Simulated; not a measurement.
# Hg2Ca2Bi2, RPBE with spin-orbit coupling: a self-consistent calculation at fixed positions

Program: an electronic-structure code (development build), plane waves with its own PAW datasets. The cell is a known structure type with other elements put in, at an estimated volume. It was generated, and needn't be a real material.

## Input

Lengths are in Å, energies in eV and positions fractional. Keys for the starting density, mixing and convergence are left out.

```yaml
crystal:
  lattice:
    - [4.948851, 0.0, 0.0]
    - [-2.474426, 4.285832, 0.0]
    - [0.0, 0.0, 7.426805]
  atoms:
    - { symbol: Hg, position: [0.3333, 0.6667, 0.25] }
    - { symbol: Hg, position: [0.6666, 0.3333, 0.75] }
    - { symbol: Ca, position: [0.0, 0.0, 0.0] }
    - { symbol: Ca, position: [0.0, 0.0, 0.5] }
    - { symbol: Bi, position: [0.3333, 0.6667, 0.75] }
    - { symbol: Bi, position: [0.6666, 0.3333, 0.25] }
kpoints:
  mp_grid: { grid: [4, 4, 3], shift: [0.0, 0.0, 0.5] }
magnetization:
  noncollinear: true
  spin_orbit: true
scf:
  occupations: { method: fermi_dirac }
hamiltonian:
  pseudopotentials: { kind: paw_fr }
  xc: rpbe
basis:
  ecutwfc: 420
```

## Result

- Free energy: -56289.3928 eV per cell, -9381.5655 eV per atom (its zero depends on the PAW datasets)
- Energy extrapolated to zero smearing: -56289.3547 eV per cell
- Valence electrons: 90
- k-points at the start of the run: 14
- Spin: spinor wavefunctions, with every site's spin moment under 0.01 μB

Electrons near each atom are the smooth valence density's integral over a sphere (radii in Å: Hg 1.40, Ca 1.40, Bi 1.40). The spheres may overlap, only waves up to 11 Å⁻¹ are summed, and the values aren't ionic charges.

| Atom | Electrons |
|---|---|
| Hg 1 | 18.71 |
| Hg 2 | 18.71 |
| Ca 3 | 8.41 |
| Ca 4 | 8.41 |
| Bi 5 | 13.03 |
| Bi 6 | 13.03 |

Long-wave Fourier components of the smooth valence density, as its integral over the cell times exp(-iG·r), in electrons:

| h k l | d, Å | Re | Im |
|---|---|---|---|
| 0 1 0 | 4.286 | -12.2 | 0.00 |
| 1 0 0 | 4.286 | -12.2 | -0.01 |
| 1 -1 0 | 4.286 | -12.2 | -0.01 |
| 0 0 2 | 3.713 | -35.4 | 0.00 |
| 0 1 1 | 3.712 | 8.39 | 0.00 |
| 0 1 -1 | 3.712 | -8.39 | 0.00 |
| 1 0 1 | 3.712 | -8.39 | 0.00 |
| 1 0 -1 | 3.712 | 8.39 | 0.00 |
| 1 -1 1 | 3.712 | 8.39 | 0.00 |
| 1 -1 -1 | 3.712 | -8.39 | 0.00 |
| 0 1 2 | 2.807 | 29.5 | 0.00 |
| 0 1 -2 | 2.807 | 29.5 | 0.00 |
| 1 0 2 | 2.807 | 29.6 | 0.01 |
| 1 0 -2 | 2.807 | 29.6 | 0.01 |

This state isn't known to be the ground state.
